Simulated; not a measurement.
# CeP2O6H2, a composed functional: a self-consistent calculation at fixed positions

Program: an electronic-structure code (development build), plane waves with its own PAW datasets. The cell is strained, with displaced atoms. It was generated, and needn't be a real material.

## Input

Lengths are in Å, energies in eV and positions fractional. Keys for the starting density, mixing and convergence are left out.

```yaml
crystal:
  lattice:
    - [2.787697, 4.676674, -0.090756]
    - [-2.763613, 4.662769, 0.055804]
    - [-0.144602, -0.01991, 5.389263]
  atoms:
    - { symbol: Ce, position: [0.010313, 0.006553, 0.4953] }
    - { symbol: P, position: [0.678599, 0.657523, 0.180844] }
    - { symbol: P, position: [0.333702, 0.332003, 0.786702] }
    - { symbol: O, position: [0.821385, 0.805782, 0.266964] }
    - { symbol: O, position: [0.344533, 0.829957, 0.280147] }
    - { symbol: O, position: [0.818383, 0.351996, 0.246949] }
    - { symbol: O, position: [0.637753, 0.165397, 0.704531] }
    - { symbol: O, position: [0.198402, 0.190498, 0.720926] }
    - { symbol: O, position: [0.196626, 0.633624, 0.714335] }
    - { symbol: H, position: [0.662433, 0.670209, 0.952036] }
    - { symbol: H, position: [0.344764, 0.333319, 0.033476] }
kpoints:
  mp_grid: { grid: [4, 4, 4], shift: [0.5, 0.5, 0.5] }
magnetization:
  spin_polarized: false
scf:
  occupations: { method: fermi_dirac }
  lower_state_search: "off"
hamiltonian:
  pseudopotentials: { kind: paw }
  xc:
    exchange: { pbe: { weight: 1.0, kappa: 1.172, mu: 0.1554 } }
    correlation: pbe
basis:
  ecutwfc: 420
```

## Result

- Free energy: -11414.8403 eV per cell, -1037.7128 eV per atom (its zero depends on the PAW datasets)
- Energy extrapolated to zero smearing: -11414.8403 eV per cell
- Valence electrons: 60
- k-points at the start of the run: 32
- Spin: not polarised

Electrons near each atom are the smooth valence density's integral over a sphere (radii in Å: Ce 1.40, P 1.39, O 0.95, H 0.66). The spheres may overlap, only waves up to 11 Å⁻¹ are summed, and the values aren't ionic charges.

| Atom | Electrons |
|---|---|
| Ce 1 | 9.92 |
| P 2 | 8.98 |
| P 3 | 10.29 |
| O 4 | 6.03 |
| O 5 | 5.80 |
| O 6 | 6.00 |
| O 7 | 5.91 |
| O 8 | 6.20 |
| O 9 | 6.02 |
| H 10 | 0.93 |
| H 11 | 0.85 |

Long-wave Fourier components of the smooth valence density, as its integral over the cell times exp(-iG·r), in electrons:

| h k l | d, Å | Re | Im |
|---|---|---|---|
| 0 0 1 | 5.383 | -9.85 | -0.25 |
| 1 0 0 | 4.778 | 5.57 | -1.23 |
| 0 1 0 | 4.758 | 6.18 | -0.63 |
| 1 1 0 | 4.670 | 5.36 | 0.03 |
| 1 0 -1 | 3.665 | -20.9 | 3.90 |
| 0 1 1 | 3.642 | 4.76 | 0.10 |
| 1 1 -1 | 3.540 | 6.28 | 0.27 |
| 1 1 1 | 3.515 | -21.2 | -2.25 |
| 0 1 -1 | 3.493 | -21.0 | 0.62 |
| 1 0 1 | 3.489 | 6.95 | 0.11 |
| 1 -1 0 | 2.773 | -0.16 | -0.55 |
| 2 1 0 | 2.720 | 0.19 | -1.45 |
| 1 2 0 | 2.709 | -0.09 | 0.09 |
| 0 0 2 | 2.692 | -20.2 | -3.35 |

This state isn't known to be the ground state.
